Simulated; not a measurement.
# Eu2Cs2Se6Zn2, a composed functional: a self-consistent calculation at fixed positions

Program: an electronic-structure code (development build), plane waves with its own PAW datasets. The cell is a known structure type with other elements put in, then strained and with its atoms displaced. It was generated, and needn't be a real material.

## Input

Lengths are in Å, energies in eV and positions fractional. Keys for the starting density, mixing and convergence are left out.

```yaml
crystal:
  lattice:
    - [4.19696, 0.034011, -0.014315]
    - [2.032768, -7.9168, 0.014824]
    - [0.037867, 0.030095, -10.827153]
  atoms:
    - { symbol: Eu, position: [0.984433, 0.990943, 0.996167] }
    - { symbol: Eu, position: [0.973277, 0.992532, 0.503485] }
    - { symbol: Cs, position: [0.74703, 0.519154, 0.745978] }
    - { symbol: Cs, position: [0.249111, 0.463733, 0.240558] }
    - { symbol: Se, position: [0.364472, 0.245066, 0.941826] }
    - { symbol: Se, position: [0.622532, 0.759958, 0.444663] }
    - { symbol: Se, position: [0.636058, 0.753737, 0.059751] }
    - { symbol: Se, position: [0.376899, 0.250738, 0.545119] }
    - { symbol: Se, position: [0.082028, 0.90194, 0.742801] }
    - { symbol: Se, position: [0.943368, 0.115276, 0.25811] }
    - { symbol: Zn, position: [0.447682, 0.06875, 0.748584] }
    - { symbol: Zn, position: [0.509722, 0.927779, 0.238507] }
kpoints:
  mp_grid: { grid: [5, 3, 2], shift: [0.0, 0.5, 0.5] }
magnetization:
  spin_polarized: false
scf:
  occupations: { method: fermi_dirac, width: 0.0297 }
  lower_state_search: "off"
hamiltonian:
  pseudopotentials: { kind: paw }
  xc: { exchange: { rpbe: 0.83, b88: 0.17 }, correlation: lda }
basis:
  ecutwfc: 420
```

## Result

- Free energy: -69003.3659 eV per cell, -5750.2805 eV per atom (its zero depends on the PAW datasets)
- Energy extrapolated to zero smearing: -69003.3614 eV per cell
- Valence electrons: 172
- k-points at the start of the run: 15
- Spin: not polarised

Electrons near each atom are the smooth valence density's integral over a sphere (radii in Å: Eu 1.40, Cs 1.40, Se 1.40, Zn 1.40). The spheres may overlap, only waves up to 11 Å⁻¹ are summed, and the values aren't ionic charges.

| Atom | Electrons |
|---|---|
| Eu 1 | 14.72 |
| Eu 2 | 14.79 |
| Cs 3 | 6.73 |
| Cs 4 | 6.75 |
| Se 5 | 15.12 |
| Se 6 | 15.13 |
| Se 7 | 15.18 |
| Se 8 | 15.08 |
| Se 9 | 15.30 |
| Se 10 | 15.19 |
| Zn 11 | 11.35 |
| Zn 12 | 11.28 |

Long-wave Fourier components of the smooth valence density, as its integral over the cell times exp(-iG·r), in electrons:

| h k l | d, Å | Re | Im |
|---|---|---|---|
| 0 0 1 | 10.827 | -1.09 | -0.33 |
| 0 1 0 | 7.933 | 61.4 | -0.34 |
| 0 1 -1 | 6.416 | -9.32 | -0.55 |
| 0 1 1 | 6.382 | 7.79 | 2.11 |
| 0 0 2 | 5.413 | 10.0 | -1.25 |
| 0 1 -2 | 4.483 | -6.34 | 1.48 |
| 0 1 2 | 4.460 | 2.27 | 1.76 |
| 1 0 0 | 4.074 | -7.25 | -1.21 |
| 1 1 0 | 4.041 | -10.1 | -1.19 |
| 0 2 0 | 3.966 | -0.97 | 4.53 |
| 1 0 1 | 3.823 | 17.7 | -0.22 |
| 1 0 -1 | 3.803 | -17.4 | -1.51 |
| 1 1 1 | 3.792 | -15.5 | 0.86 |
| 1 1 -1 | 3.779 | 10.4 | -3.13 |

This state isn't known to be the ground state.
